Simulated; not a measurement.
# CsBr, r2SCAN: a self-consistent calculation at fixed positions

Program: an electronic-structure code (development build), plane waves with its own PAW datasets. The system is an isolated atom, molecule or cluster in a periodic box.

## Input

Lengths are in Å, energies in eV and positions fractional. Keys for the starting density, mixing and convergence are left out.

```yaml
crystal:
  lattice:
    - [12.34002, 0.0, 0.0]
    - [0.0, 11.733296, 0.0]
    - [0.0, 0.0, 11.707221]
  atoms:
    - { symbol: Cs, position: [0.19037, 0.240102, 0.076711] }
    - { symbol: Br, position: [0.240241, 0.397173, 0.815223] }
kpoints:
  mp_grid: { grid: [1, 1, 1], shift: [0.0, 0.0, 0.0] }
magnetization:
  spin_polarized: false
scf:
  occupations: { method: gaussian, width: 0.2405 }
  lower_state_search: "off"
hamiltonian:
  pseudopotentials: { kind: paw }
  xc: r2scan
basis:
  ecutwfc: 500
```

## Result

- Free energy: -8480.8345 eV per cell, -4240.4173 eV per atom (its zero depends on the PAW datasets)
- Energy extrapolated to zero smearing: -8480.8345 eV per cell
- Valence electrons: 16
- k-points at the start of the run: 1
- Spin: not polarised

Electrons near each atom are the smooth valence density's integral over a sphere (radii in Å: Cs 1.40, Br 1.40). The spheres may overlap, only waves up to 11 Å⁻¹ are summed, and the values aren't ionic charges.

| Atom | Electrons |
|---|---|
| Cs 1 | 6.66 |
| Br 2 | 6.04 |

Long-wave Fourier components of the smooth valence density, as its integral over the cell times exp(-iG·r), in electrons:

| h k l | d, Å | Re | Im |
|---|---|---|---|
| 1 0 0 | 12.340 | 3.28 | -14.5 |
| 0 1 0 | 11.733 | -5.34 | -12.1 |
| 0 0 1 | 11.707 | 9.73 | 3.16 |
| 1 1 0 | 8.503 | -11.0 | 2.13 |
| 1 -1 0 | 8.503 | 10.7 | 7.93 |
| 1 0 1 | 8.493 | 5.66 | -9.56 |
| 1 0 -1 | 8.493 | -0.65 | -7.89 |
| 0 1 1 | 8.287 | -1.35 | -13.2 |
| 0 1 -1 | 8.287 | -2.29 | -2.82 |
| 1 1 1 | 6.880 | -12.9 | -1.56 |
| 1 1 -1 | 6.880 | -1.35 | 0.45 |
| 1 -1 1 | 6.880 | 3.23 | 4.26 |
| 1 -1 -1 | 6.880 | 11.1 | 3.76 |
| 2 0 0 | 6.170 | -10.8 | -5.19 |

This state isn't known to be the ground state.
